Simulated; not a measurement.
# O3Se2Ru2La2, r2SCAN: a self-consistent calculation at fixed positions

Program: an electronic-structure code (development build), plane waves with its own PAW datasets. The cell is a known structure type with other elements put in, at an estimated volume. It was generated, and needn't be a real material.

## Input

Lengths are in Å, energies in eV and positions fractional. Keys for the starting density, mixing and convergence are left out.

```yaml
crystal:
  lattice:
    - [0.0, 4.169909, 0.0]
    - [4.169971, 0.0, 0.0]
    - [2.084985, 2.084955, -9.436407]
  atoms:
    - { symbol: O, position: [0.25, 0.75, 0.5] }
    - { symbol: O, position: [0.75, 0.25, 0.5] }
    - { symbol: O, position: [0.5, 0.5, 0.0] }
    - { symbol: Se, position: [0.09533, 0.09533, 0.80934] }
    - { symbol: Se, position: [0.90467, 0.90467, 0.19066] }
    - { symbol: Ru, position: [0.0, 0.5, 0.0] }
    - { symbol: Ru, position: [0.5, 0.0, 0.0] }
    - { symbol: La, position: [0.6837, 0.6837, 0.6326] }
    - { symbol: La, position: [0.3163, 0.3163, 0.3674] }
kpoints:
  mp_grid: { grid: [5, 5, 2], shift: [0.0, 0.0, 0.0] }
magnetization:
  spin_polarized: false
scf:
  occupations: { method: fermi_dirac }
  lower_state_search: "off"
hamiltonian:
  pseudopotentials: { kind: paw }
  xc: r2scan
basis:
  ecutwfc: 500
```

## Result

- Free energy: -36981.7824 eV per cell, -4109.0869 eV per atom (its zero depends on the PAW datasets)
- Energy extrapolated to zero smearing: -36981.6732 eV per cell
- Valence electrons: 104
- k-points at the start of the run: 26
- Spin: not polarised

Electrons near each atom are the smooth valence density's integral over a sphere (radii in Å: O 0.95, Se 1.40, Ru 1.40, La 1.40). The spheres may overlap, only waves up to 11 Å⁻¹ are summed, and the values aren't ionic charges.

| Atom | Electrons |
|---|---|
| O 1 | 5.70 |
| O 2 | 5.70 |
| O 3 | 5.71 |
| Se 4 | 15.10 |
| Se 5 | 15.10 |
| Ru 6 | 15.05 |
| Ru 7 | 15.05 |
| La 8 | 8.15 |
| La 9 | 8.15 |

Long-wave Fourier components of the smooth valence density, as its integral over the cell times exp(-iG·r), in electrons:

| h k l | d, Å | Re | Im |
|---|---|---|---|
| 0 0 1 | 9.436 | 22.4 | 0.00 |
| 0 0 2 | 4.718 | 20.8 | 0.00 |
| 0 1 0 | 4.072 | 11.2 | 0.00 |
| 0 1 1 | 4.072 | 11.2 | 0.00 |
| 1 0 0 | 4.072 | 11.2 | 0.00 |
| 1 0 1 | 4.072 | 11.2 | 0.00 |
| 0 1 2 | 3.476 | -0.70 | 0.00 |
| 0 1 -1 | 3.476 | -0.70 | 0.00 |
| 1 0 -1 | 3.476 | -0.70 | 0.00 |
| 1 0 2 | 3.476 | -0.70 | 0.00 |
| 0 0 3 | 3.146 | 1.70 | 0.00 |
| 1 1 1 | 2.949 | 5.51 | 0.00 |
| 1 -1 0 | 2.949 | 5.51 | 0.00 |
| 1 1 0 | 2.814 | -2.43 | 0.00 |

This state isn't known to be the ground state.
